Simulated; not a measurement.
# Ba2Ag4, a composed functional: a self-consistent calculation at fixed positions

Program: an electronic-structure code (development build), plane waves with its own PAW datasets. The cell is strained, with displaced atoms. It was generated, and needn't be a real material.

## Input

Lengths are in Å, energies in eV and positions fractional. Keys for the starting density, mixing and convergence are left out.

```yaml
crystal:
  lattice:
    - [-2.504992, 4.036144, 4.237408]
    - [4.99237, -0.006265, -0.004364]
    - [2.494814, 4.020802, -4.228754]
  atoms:
    - { symbol: Ba, position: [0.793455, 0.536999, 0.713132] }
    - { symbol: Ba, position: [0.22699, 0.472309, 0.286355] }
    - { symbol: Ag, position: [0.605141, 0.161019, 0.284675] }
    - { symbol: Ag, position: [0.223, 0.165745, 0.895836] }
    - { symbol: Ag, position: [0.394979, 0.851887, 0.715331] }
    - { symbol: Ag, position: [0.790723, 0.816306, 0.120363] }
kpoints:
  mp_grid: { grid: [3, 4, 3], shift: [0.0, 0.0, 0.0] }
magnetization:
  spin_polarized: false
scf:
  occupations: { method: fermi_dirac }
  lower_state_search: "off"
hamiltonian:
  pseudopotentials: { kind: paw }
  xc: { exchange: rpbe, correlation: pbe }
basis:
  ecutwfc: 420
```

## Result

- Free energy: -42314.2959 eV per cell, -7052.3827 eV per atom (its zero depends on the PAW datasets)
- Energy extrapolated to zero smearing: -42314.2572 eV per cell
- Valence electrons: 96
- k-points at the start of the run: 19
- Spin: not polarised

Electrons near each atom are the smooth valence density's integral over a sphere (radii in Å: Ba 1.40, Ag 1.40). The spheres may overlap, only waves up to 11 Å⁻¹ are summed, and the values aren't ionic charges.

| Atom | Electrons |
|---|---|
| Ba 1 | 7.37 |
| Ba 2 | 7.38 |
| Ag 3 | 18.05 |
| Ag 4 | 18.04 |
| Ag 5 | 18.04 |
| Ag 6 | 18.03 |

Long-wave Fourier components of the smooth valence density, as the integral over the cell of the density times exp(-iG·r), in electrons:

| h k l | d, Å | Re | Im |
|---|---|---|---|
| 1 0 0 | 5.841 | -16.7 | -0.50 |
| 0 0 1 | 5.829 | 15.2 | -1.32 |
| 1 -1 -1 | 4.303 | 22.3 | 0.17 |
| 0 1 0 | 4.296 | 20.5 | 0.41 |
| 1 -1 0 | 4.248 | 0.27 | -4.12 |
| 0 1 1 | 4.239 | 0.18 | 1.31 |
| 1 0 -1 | 4.231 | -17.7 | -0.76 |
| 1 0 1 | 4.029 | 36.5 | -1.60 |
| 2 -1 -1 | 3.002 | -16.8 | 2.01 |
| 1 -1 -2 | 2.995 | 19.0 | 0.63 |
| 1 1 0 | 2.994 | -20.7 | -0.07 |
| 0 1 -1 | 2.994 | 14.3 | -1.42 |
| 2 -1 0 | 2.946 | 28.7 | 0.46 |
| 1 -1 1 | 2.940 | 26.4 | -3.68 |

This state isn't known to be the ground state.
